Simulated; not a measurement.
# CuCrS2, a composed functional: a self-consistent calculation at fixed positions

Program: an electronic-structure code (development build), plane waves with its own PAW datasets. The cell is a slab in vacuum. It was generated, and needn't be a real material.

## Input

Lengths are in Å, energies in eV and positions fractional. Keys for the starting density, mixing and convergence are left out.

```yaml
crystal:
  lattice:
    - [3.447697, 0.0, 0.0]
    - [1.722456, -2.983238, 0.0]
    - [0.0, 0.0, 21.98413531]
  atoms:
    - { symbol: Cu, position: [0.970865, 0.969232, 0.50694041] }
    - { symbol: Cr, position: [0.977251, 0.980269, 0.38664245] }
    - { symbol: S, position: [0.987974, 0.916255, 0.61335755] }
    - { symbol: S, position: [0.558688, 0.677644, 0.45812005] }
kpoints:
  mp_grid: { grid: [6, 6, 1], shift: [0.0, 0.0, 0.0] }
magnetization:
  spin_polarized: false
scf:
  occupations: { method: fermi_dirac }
  lower_state_search: "off"
hamiltonian:
  pseudopotentials: { kind: paw }
  xc: { exchange: r2scan, correlation: pbe }
efield:
  axis: 3
  dipole_correction: true
basis:
  ecutwfc: 500
```

## Result

- Free energy: -11820.0854 eV per cell, -2955.0214 eV per atom (its zero depends on the PAW datasets)
- Energy extrapolated to zero smearing: -11820.0107 eV per cell
- Valence electrons: 45
- k-points at the start of the run: 20
- Spin: not polarised

Electrons near each atom are the smooth valence density's integral over a sphere (radii in Å: Cu 1.40, Cr 1.40, S 1.32). The spheres may overlap, only waves up to 11 Å⁻¹ are summed, and the values aren't ionic charges.

| Atom | Electrons |
|---|---|
| Cu 1 | 18.87 |
| Cr 2 | 12.91 |
| S 3 | 4.87 |
| S 4 | 5.66 |

Long-wave Fourier components of the smooth valence density, as the integral over the cell of the density times exp(-iG·r), in electrons:

| h k l | d, Å | Re | Im |
|---|---|---|---|
| 0 0 1 | 21.984 | -39.5 | -5.88 |
| 0 0 2 | 10.992 | 26.1 | 8.94 |
| 0 0 3 | 7.328 | -11.8 | -7.85 |
| 0 0 4 | 5.496 | 3.24 | 3.26 |
| 0 0 5 | 4.397 | -3.04 | 2.60 |
| 0 0 6 | 3.664 | 9.06 | -7.13 |
| 0 0 7 | 3.141 | -16.5 | 8.52 |
| 1 0 0 | 2.986 | 23.4 | 4.97 |
| 1 1 0 | 2.985 | 24.6 | 6.58 |
| 0 1 0 | 2.983 | 24.3 | 7.49 |
| 1 0 1 | 2.959 | -19.8 | -7.62 |
| 1 0 -1 | 2.959 | -21.4 | -1.51 |
| 1 1 1 | 2.957 | -22.1 | -9.61 |
| 1 1 -1 | 2.957 | -21.6 | -1.88 |

This state isn't known to be the ground state. Spin polarisation was switched off, and a magnetic state may lie much lower.
